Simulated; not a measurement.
# Sn2Zr6, r2SCAN: a self-consistent calculation at fixed positions

Program: an electronic-structure code (development build), plane waves with its own PAW datasets. The cell is strained, with displaced atoms. It was generated, and needn't be a real material.

## Input

Lengths are in Å, energies in eV and positions fractional. Keys for the starting density, mixing and convergence are left out.

```yaml
crystal:
  lattice:
    - [5.732548, 0.031608, 0.019309]
    - [0.031608, 5.728373, 0.022296]
    - [0.019309, 0.022296, 5.650787]
  atoms:
    - { symbol: Sn, position: [0.033398, 0.968891, 0.025421] }
    - { symbol: Sn, position: [0.472272, 0.46145, 0.490048] }
    - { symbol: Zr, position: [0.228325, 0.05277, 0.51622] }
    - { symbol: Zr, position: [0.491908, 0.748784, 0.00537] }
    - { symbol: Zr, position: [0.729015, 0.001422, 0.500118] }
    - { symbol: Zr, position: [0.46335, 0.265058, 0.010199] }
    - { symbol: Zr, position: [0.951395, 0.526811, 0.709899] }
    - { symbol: Zr, position: [0.960363, 0.478899, 0.219114] }
kpoints:
  mp_grid: { grid: [3, 3, 3], shift: [0.5, 0.0, 0.5] }
magnetization:
  spin_polarized: false
scf:
  occupations: { method: fermi_dirac }
  lower_state_search: "off"
hamiltonian:
  pseudopotentials: { kind: paw }
  xc: r2scan
basis:
  ecutwfc: 500
```

## Result

- Free energy: -37249.4144 eV per cell, -4656.1768 eV per atom (its zero depends on the PAW datasets)
- Energy extrapolated to zero smearing: -37249.2446 eV per cell
- Valence electrons: 100
- k-points at the start of the run: 14
- Spin: not polarised

Electrons near each atom are the smooth valence density's integral over a sphere (radii in Å: Sn 1.40, Zr 1.40). The spheres may overlap, only waves up to 11 Å⁻¹ are summed, and the values aren't ionic charges.

| Atom | Electrons |
|---|---|
| Sn 1 | 12.43 |
| Sn 2 | 12.48 |
| Zr 3 | 10.11 |
| Zr 4 | 10.03 |
| Zr 5 | 10.02 |
| Zr 6 | 10.08 |
| Zr 7 | 10.05 |
| Zr 8 | 10.08 |

Long-wave Fourier components of the smooth valence density, as its integral over the cell times exp(-iG·r), in electrons:

| h k l | d, Å | Re | Im |
|---|---|---|---|
| 1 0 0 | 5.732 | -0.51 | -1.92 |
| 0 1 0 | 5.728 | -1.18 | -3.43 |
| 0 0 1 | 5.651 | -0.64 | -2.71 |
| 1 1 0 | 4.074 | 1.05 | -0.05 |
| 0 1 1 | 4.038 | 1.80 | 6.56 |
| 1 0 1 | 4.038 | 3.57 | -3.12 |
| 1 -1 0 | 4.030 | 9.23 | -8.10 |
| 1 0 -1 | 4.011 | 3.96 | -2.48 |
| 0 1 -1 | 4.007 | 6.05 | 6.56 |
| 1 1 1 | 3.321 | 2.24 | -6.49 |
| 1 1 -1 | 3.289 | 3.13 | -1.75 |
| 1 -1 -1 | 3.282 | -2.73 | -1.69 |
| 1 -1 1 | 3.280 | 1.14 | -3.50 |
| 2 0 0 | 2.866 | 24.0 | 5.57 |

This state isn't known to be the ground state.
